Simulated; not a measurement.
# Eu4Hg2Si6, PBE: a self-consistent calculation at fixed positions

Program: an electronic-structure code (development build), plane waves with its own PAW datasets. The cell is a known structure type with other elements put in, at an estimated volume. It was generated, and needn't be a real material.

## Input

Lengths are in Å, energies in eV and positions fractional. Keys for the starting density, mixing and convergence are left out.

```yaml
crystal:
  lattice:
    - [4.25112, 7.363154, 0.0]
    - [-4.25112, 7.363154, 0.0]
    - [0.0, 0.0, 4.454917]
  atoms:
    - { symbol: Eu, position: [0.5, 0.5, 0.0] }
    - { symbol: Eu, position: [0.5, 0.0, 0.0] }
    - { symbol: Eu, position: [0.0, 0.5, 0.0] }
    - { symbol: Hg, position: [0.3333, 0.3334, 0.5] }
    - { symbol: Hg, position: [0.6666, 0.6667, 0.5] }
    - { symbol: Si, position: [0.16376, 0.16376, 0.5] }
    - { symbol: Si, position: [0.83624, 0.32752, 0.5] }
    - { symbol: Si, position: [0.67248, 0.16376, 0.5] }
    - { symbol: Si, position: [0.83624, 0.83624, 0.5] }
    - { symbol: Si, position: [0.16376, 0.67248, 0.5] }
    - { symbol: Si, position: [0.32752, 0.83624, 0.5] }
    - { symbol: Eu, position: [0.0, 0.0, 0.0] }
kpoints:
  mp_grid: { grid: [3, 3, 4], shift: [0.0, 0.0, 0.5] }
magnetization:
  spin_polarized: false
scf:
  occupations: { method: gaussian, width: 0.1719 }
  lower_state_search: "off"
hamiltonian:
  pseudopotentials: { kind: paw }
  xc: pbe
basis:
  ecutwfc: 420
```

## Result

- Free energy: -66486.0273 eV per cell, -5540.5023 eV per atom (its zero depends on the PAW datasets)
- Energy extrapolated to zero smearing: -66484.9923 eV per cell
- Valence electrons: 132
- k-points at the start of the run: 8
- Spin: not polarised

Electrons near each atom are the smooth valence density's integral over a sphere (radii in Å: Eu 1.40, Hg 1.40, Si 1.40). The spheres may overlap, only waves up to 11 Å⁻¹ are summed, and the values aren't ionic charges.

| Atom | Electrons |
|---|---|
| Eu 1 | 14.69 |
| Eu 2 | 14.69 |
| Eu 3 | 14.69 |
| Hg 4 | 18.87 |
| Hg 5 | 18.87 |
| Si 6 | 3.40 |
| Si 7 | 3.40 |
| Si 8 | 3.40 |
| Si 9 | 3.40 |
| Si 10 | 3.40 |
| Si 11 | 3.40 |
| Eu 12 | 14.70 |

Long-wave Fourier components of the smooth valence density, as its integral over the cell times exp(-iG·r), in electrons:

| h k l | d, Å | Re | Im |
|---|---|---|---|
| 0 1 0 | 7.363 | -14.6 | 0.01 |
| 1 0 0 | 7.363 | -14.6 | -0.01 |
| 1 1 0 | 7.363 | -14.6 | 0.00 |
| 0 0 1 | 4.455 | 5.38 | 0.00 |
| 1 -1 0 | 4.251 | 26.9 | 0.02 |
| 1 2 0 | 4.251 | 26.9 | -0.01 |
| 2 1 0 | 4.251 | 26.9 | 0.01 |
| 0 1 1 | 3.812 | 12.7 | 0.00 |
| 0 1 -1 | 3.812 | 12.7 | 0.00 |
| 1 0 1 | 3.812 | 12.7 | 0.00 |
| 1 0 -1 | 3.812 | 12.7 | 0.00 |
| 1 1 1 | 3.812 | 12.6 | 0.00 |
| 1 1 -1 | 3.812 | 12.6 | 0.00 |
| 0 2 0 | 3.682 | 25.3 | 0.01 |

This state isn't known to be the ground state.
